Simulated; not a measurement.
# CaNb3, PBE: a self-consistent calculation at fixed positions

Program: an electronic-structure code (development build), plane waves with its own PAW datasets. The cell is a known structure type with other elements put in, then strained and with its atoms displaced. It was generated, and needn't be a real material.

## Input

Lengths are in Å, energies in eV and positions fractional. Keys for the starting density, mixing and convergence are left out.

```yaml
crystal:
  lattice:
    - [4.252746, 0.006444, 0.000875]
    - [0.006444, 4.248613, -0.000917]
    - [0.000875, -0.000917, 4.247923]
  atoms:
    - { symbol: Ca, position: [0.990946, 0.077164, 0.030812] }
    - { symbol: Nb, position: [0.00624, 0.529397, 0.466979] }
    - { symbol: Nb, position: [0.545888, 0.98851, 0.53656] }
    - { symbol: Nb, position: [0.47289, 0.511528, 0.998668] }
kpoints:
  mp_grid: { grid: [4, 4, 4], shift: [0.5, 0.5, 0.0] }
magnetization:
  spin_polarized: false
scf:
  occupations: { method: fermi_dirac }
  lower_state_search: "off"
hamiltonian:
  pseudopotentials: { kind: paw }
  xc: pbe
basis:
  ecutwfc: 420
```

## Result

- Free energy: -15469.9949 eV per cell, -3867.4987 eV per atom (its zero depends on the PAW datasets)
- Energy extrapolated to zero smearing: -15469.9213 eV per cell
- Valence electrons: 49
- k-points at the start of the run: 32
- Spin: not polarised

Electrons near each atom are the smooth valence density's integral over a sphere (radii in Å: Ca 1.40, Nb 1.40). The spheres may overlap, only waves up to 11 Å⁻¹ are summed, and the values aren't ionic charges.

| Atom | Electrons |
|---|---|
| Ca 1 | 9.02 |
| Nb 2 | 11.45 |
| Nb 3 | 11.40 |
| Nb 4 | 11.43 |

Long-wave Fourier components of the smooth valence density, as its integral over the cell times exp(-iG·r), in electrons:

| h k l | d, Å | Re | Im |
|---|---|---|---|
| 1 0 0 | 4.253 | -1.45 | 1.12 |
| 0 1 0 | 4.249 | -2.65 | -0.32 |
| 0 0 1 | 4.248 | -1.65 | -1.12 |
| 1 1 0 | 3.010 | -1.34 | 1.30 |
| 1 0 1 | 3.006 | -1.86 | -6.51 |
| 1 0 -1 | 3.005 | -1.02 | 1.55 |
| 0 1 -1 | 3.005 | -1.53 | -5.72 |
| 0 1 1 | 3.003 | -2.28 | -1.88 |
| 1 -1 0 | 3.001 | -1.61 | 5.97 |
| 1 1 -1 | 2.456 | 19.7 | -2.73 |
| 1 1 1 | 2.456 | 18.9 | -4.48 |
| 1 -1 1 | 2.452 | 18.6 | 1.78 |
| 1 -1 -1 | 2.450 | 18.8 | 3.31 |
| 2 0 0 | 2.126 | 15.4 | -0.77 |

This state isn't known to be the ground state.
